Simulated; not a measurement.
# Cu2Sb2Mg2, PBE: a self-consistent calculation at fixed positions

Program: an electronic-structure code (development build), plane waves with its own PAW datasets. The cell is a known structure type with other elements put in, then strained and with its atoms displaced. It was generated, and needn't be a real material.

## Input

Lengths are in Å, energies in eV and positions fractional. Keys for the starting density, mixing and convergence are left out.

```yaml
crystal:
  lattice:
    - [4.149835, 0.011695, -0.031511]
    - [0.011695, 4.099548, -0.000812]
    - [-0.049625, -0.001278, 6.500611]
  atoms:
    - { symbol: Cu, position: [0.006251, 0.022988, 0.997549] }
    - { symbol: Cu, position: [0.499957, 0.492748, 0.001932] }
    - { symbol: Sb, position: [0.507521, 0.996896, 0.662314] }
    - { symbol: Sb, position: [0.9935, 0.489715, 0.331477] }
    - { symbol: Mg, position: [0.498572, 0.000218, 0.254032] }
    - { symbol: Mg, position: [0.006036, 0.503961, 0.749872] }
kpoints:
  mp_grid: { grid: [4, 5, 3], shift: [0.0, 0.5, 0.0] }
magnetization:
  spin_polarized: false
scf:
  occupations: { method: fermi_dirac }
  lower_state_search: "off"
hamiltonian:
  pseudopotentials: { kind: paw }
  xc: pbe
basis:
  ecutwfc: 420
```

## Result

- Free energy: -30066.7064 eV per cell, -5011.1177 eV per atom (its zero depends on the PAW datasets)
- Energy extrapolated to zero smearing: -30066.6731 eV per cell
- Valence electrons: 88
- k-points at the start of the run: 31
- Spin: not polarised

Electrons near each atom are the smooth valence density's integral over a sphere (radii in Å: Cu 1.40, Sb 1.40, Mg 1.40). The spheres may overlap, only waves up to 11 Å⁻¹ are summed, and the values aren't ionic charges.

| Atom | Electrons |
|---|---|
| Cu 1 | 18.46 |
| Cu 2 | 18.46 |
| Sb 3 | 13.18 |
| Sb 4 | 13.17 |
| Mg 5 | 9.23 |
| Mg 6 | 9.22 |

Long-wave Fourier components of the smooth valence density, as the integral over the cell of the density times exp(-iG·r), in electrons:

| h k l | d, Å | Re | Im |
|---|---|---|---|
| 0 0 1 | 6.500 | 22.1 | -0.20 |
| 1 0 0 | 4.149 | -0.02 | -0.06 |
| 0 1 0 | 4.099 | -0.12 | -3.41 |
| 1 0 -1 | 3.522 | 0.33 | 0.63 |
| 1 0 1 | 3.474 | 0.69 | -2.70 |
| 0 1 -1 | 3.468 | 0.22 | -5.17 |
| 0 1 1 | 3.467 | -1.58 | -0.28 |
| 0 0 2 | 3.250 | 6.24 | 0.10 |
| 1 1 0 | 2.925 | -2.74 | -2.26 |
| 1 -1 0 | 2.908 | -2.57 | 1.66 |
| 1 1 -1 | 2.678 | 36.9 | -1.77 |
| 1 -1 -1 | 2.665 | 36.1 | 0.24 |
| 1 1 1 | 2.656 | 34.0 | -1.41 |
| 1 -1 1 | 2.644 | 34.9 | 0.67 |

This state isn't known to be the ground state.
